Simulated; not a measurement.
# FeReF5, PBE: a self-consistent calculation at fixed positions

Program: an electronic-structure code (development build), plane waves with its own PAW datasets. The cell is a known structure type with other elements put in, then strained and with its atoms displaced. It was generated, and needn't be a real material.

## Input

Lengths are in Å, energies in eV and positions fractional. Keys for the starting density, mixing and convergence are left out.

```yaml
crystal:
  lattice:
    - [-0.037089, 0.033252, 3.55035]
    - [3.725413, -2.939831, 1.707457]
    - [3.800405, 2.985225, -1.784911]
  atoms:
    - { symbol: Fe, position: [0.970233, 0.997318, 0.988815] }
    - { symbol: Re, position: [0.986883, 0.487599, 0.485879] }
    - { symbol: F, position: [0.007501, 0.709813, 0.748181] }
    - { symbol: F, position: [0.999876, 0.264961, 0.243659] }
    - { symbol: F, position: [0.470262, 0.554281, 0.501061] }
    - { symbol: F, position: [0.742117, 0.780149, 0.219663] }
    - { symbol: F, position: [0.29018, 0.20049, 0.801962] }
kpoints:
  mp_grid: { grid: [6, 4, 4], shift: [0.5, 0.5, 0.0] }
magnetization:
  spin_polarized: false
scf:
  occupations: { method: fermi_dirac }
  lower_state_search: "off"
hamiltonian:
  pseudopotentials: { kind: paw }
  xc: pbe
basis:
  ecutwfc: 420
```

## Result

- Free energy: -19380.6178 eV per cell, -2768.6597 eV per atom (its zero depends on the PAW datasets)
- Energy extrapolated to zero smearing: -19380.4817 eV per cell
- Valence electrons: 66
- k-points at the start of the run: 48
- Spin: not polarised

Electrons near each atom are the smooth valence density's integral over a sphere (radii in Å: Fe 1.40, Re 1.40, F 0.96). The spheres may overlap, only waves up to 11 Å⁻¹ are summed, and the values aren't ionic charges.

| Atom | Electrons |
|---|---|
| Fe 1 | 15.69 |
| Re 2 | 16.67 |
| F 3 | 6.85 |
| F 4 | 6.90 |
| F 5 | 7.03 |
| F 6 | 7.00 |
| F 7 | 6.87 |

Long-wave Fourier components of the smooth valence density, as its integral over the cell times exp(-iG·r), in electrons:

| h k l | d, Å | Re | Im |
|---|---|---|---|
| 0 0 1 | 4.700 | -0.51 | -0.14 |
| 0 1 0 | 4.642 | -2.54 | 1.47 |
| 0 1 1 | 3.762 | 28.2 | -0.59 |
| 1 0 -1 | 3.236 | -2.65 | 2.89 |
| 1 1 0 | 3.184 | -4.13 | 0.54 |
| 1 0 0 | 3.075 | 23.7 | 1.73 |
| 1 1 -1 | 3.024 | 21.2 | 3.17 |
| 0 1 -1 | 2.979 | 25.9 | -3.09 |
| 1 -1 -1 | 2.395 | 1.68 | -0.61 |
| 1 0 -2 | 2.385 | -1.08 | -0.48 |
| 1 1 1 | 2.368 | 0.22 | 4.37 |
| 0 0 2 | 2.350 | 3.13 | 3.03 |
| 1 2 0 | 2.329 | -0.40 | 4.52 |
| 0 1 2 | 2.322 | 3.16 | 1.51 |

This state isn't known to be the ground state.
